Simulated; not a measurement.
# Ba4Re2O12Mn2, PBE +U: a self-consistent calculation at fixed positions

Program: an electronic-structure code (development build), plane waves with its own PAW datasets. The cell is a known structure type with other elements put in, at an estimated volume. It was generated, and needn't be a real material.

## Input

Lengths are in Å, energies in eV and positions fractional. Keys for the starting density, mixing and convergence are left out.

```yaml
crystal:
  lattice:
    - [0.0, 7.99079635, 7.99079635]
    - [3.99539818, 0.0, 3.99539818]
    - [3.99539818, 3.99539818, 0.0]
  atoms:
    - { symbol: Ba, position: [0.125, 0.25, 0.25] }
    - { symbol: Ba, position: [0.625, 0.25, 0.25] }
    - { symbol: Ba, position: [0.375, 0.75, 0.75] }
    - { symbol: Ba, position: [0.875, 0.75, 0.75] }
    - { symbol: Re, position: [0.0, 0.0, 0.0] }
    - { symbol: Re, position: [0.5, 0.0, 0.0] }
    - { symbol: O, position: [0.37875, 0.2425, 0.2425] }
    - { symbol: O, position: [0.87875, 0.2425, 0.2425] }
    - { symbol: O, position: [0.12125, 0.7575, 0.2425] }
    - { symbol: O, position: [0.62125, 0.7575, 0.2425] }
    - { symbol: O, position: [0.12125, 0.7575, 0.7575] }
    - { symbol: O, position: [0.62125, 0.7575, 0.7575] }
    - { symbol: O, position: [0.37875, 0.2425, 0.7575] }
    - { symbol: O, position: [0.87875, 0.2425, 0.7575] }
    - { symbol: O, position: [0.12125, 0.2425, 0.7575] }
    - { symbol: O, position: [0.62125, 0.2425, 0.7575] }
    - { symbol: O, position: [0.37875, 0.7575, 0.2425] }
    - { symbol: O, position: [0.87875, 0.7575, 0.2425] }
    - { symbol: Mn, position: [0.25, 0.5, 0.5] }
    - { symbol: Mn, position: [0.75, 0.5, 0.5] }
kpoints:
  mp_grid: { grid: [2, 4, 4], shift: [0.0, 0.0, 0.0] }
magnetization:
  spin_polarized: true
scf:
  occupations: { method: fermi_dirac }
hamiltonian:
  pseudopotentials: { kind: paw }
  xc: pbe
  hubbard:
    projectors: all-electron-ortho-atomic
    sites: [{ species: Mn, l: d, u_eff: 5.28 }]
basis:
  ecutwfc: 420
```

## Result

- Free energy: -60151.9264 eV per cell, -3007.5963 eV per atom (its zero depends on the PAW datasets)
- Energy extrapolated to zero smearing: -60151.8237 eV per cell
- Valence electrons: 172
- k-points at the start of the run: 20 (the crystal's symmetry wasn't imposed)
- Spin: collinear
- Total spin moment of the cell: about 8.1 μB

Electrons near each atom are the smooth valence density's integral over a sphere (radii in Å: Ba 1.40, Re 1.40, O 0.95, Mn 1.40). The spheres may overlap, only waves up to 11 Å⁻¹ are summed, and the values aren't ionic charges. The spin moments are the program's own, from other spheres that don't overlap.

| Atom | Electrons | Spin moment, μB |
|---|---|---|
| Ba 1 | 7.44 | -0.01 |
| Ba 2 | 7.44 | -0.01 |
| Ba 3 | 7.44 | -0.01 |
| Ba 4 | 7.44 | -0.01 |
| Re 5 | 14.58 | -0.34 |
| Re 6 | 14.58 | -0.34 |
| O 7 | 5.75 | 0.00 |
| O 8 | 5.75 | 0.00 |
| O 9 | 5.75 | 0.00 |
| O 10 | 5.75 | 0.00 |
| O 11 | 5.75 | 0.00 |
| O 12 | 5.75 | 0.00 |
| O 13 | 5.75 | 0.00 |
| O 14 | 5.75 | 0.00 |
| O 15 | 5.75 | 0.00 |
| O 16 | 5.75 | 0.00 |
| O 17 | 5.75 | 0.00 |
| O 18 | 5.75 | 0.00 |
| Mn 19 | 14.68 | 4.06 |
| Mn 20 | 14.68 | 4.06 |

Long-wave Fourier components of the smooth valence density, as its integral over the cell times exp(-iG·r), in electrons:

| h k l | d, Å | Re | Im |
|---|---|---|---|
| 0 0 1 | 4.614 | 0.28 | 0.00 |
| 0 1 0 | 4.614 | 0.28 | 0.00 |
| 2 1 1 | 4.614 | 0.28 | 0.00 |
| 2 0 0 | 4.614 | 0.28 | 0.00 |
| 0 1 1 | 3.995 | 43.7 | 0.00 |
| 2 1 0 | 3.995 | 43.7 | 0.00 |
| 2 0 1 | 3.995 | 43.7 | 0.00 |
| 0 1 -1 | 2.825 | 30.0 | 0.00 |
| 2 1 2 | 2.825 | 30.0 | 0.00 |
| 2 2 1 | 2.825 | 30.0 | 0.00 |
| 2 0 -1 | 2.825 | 30.0 | 0.00 |
| 2 -1 0 | 2.825 | 30.0 | 0.00 |
| 4 1 1 | 2.825 | 30.0 | 0.00 |
| 2 2 2 | 2.409 | -6.33 | 0.00 |

This state isn't known to be the ground state.
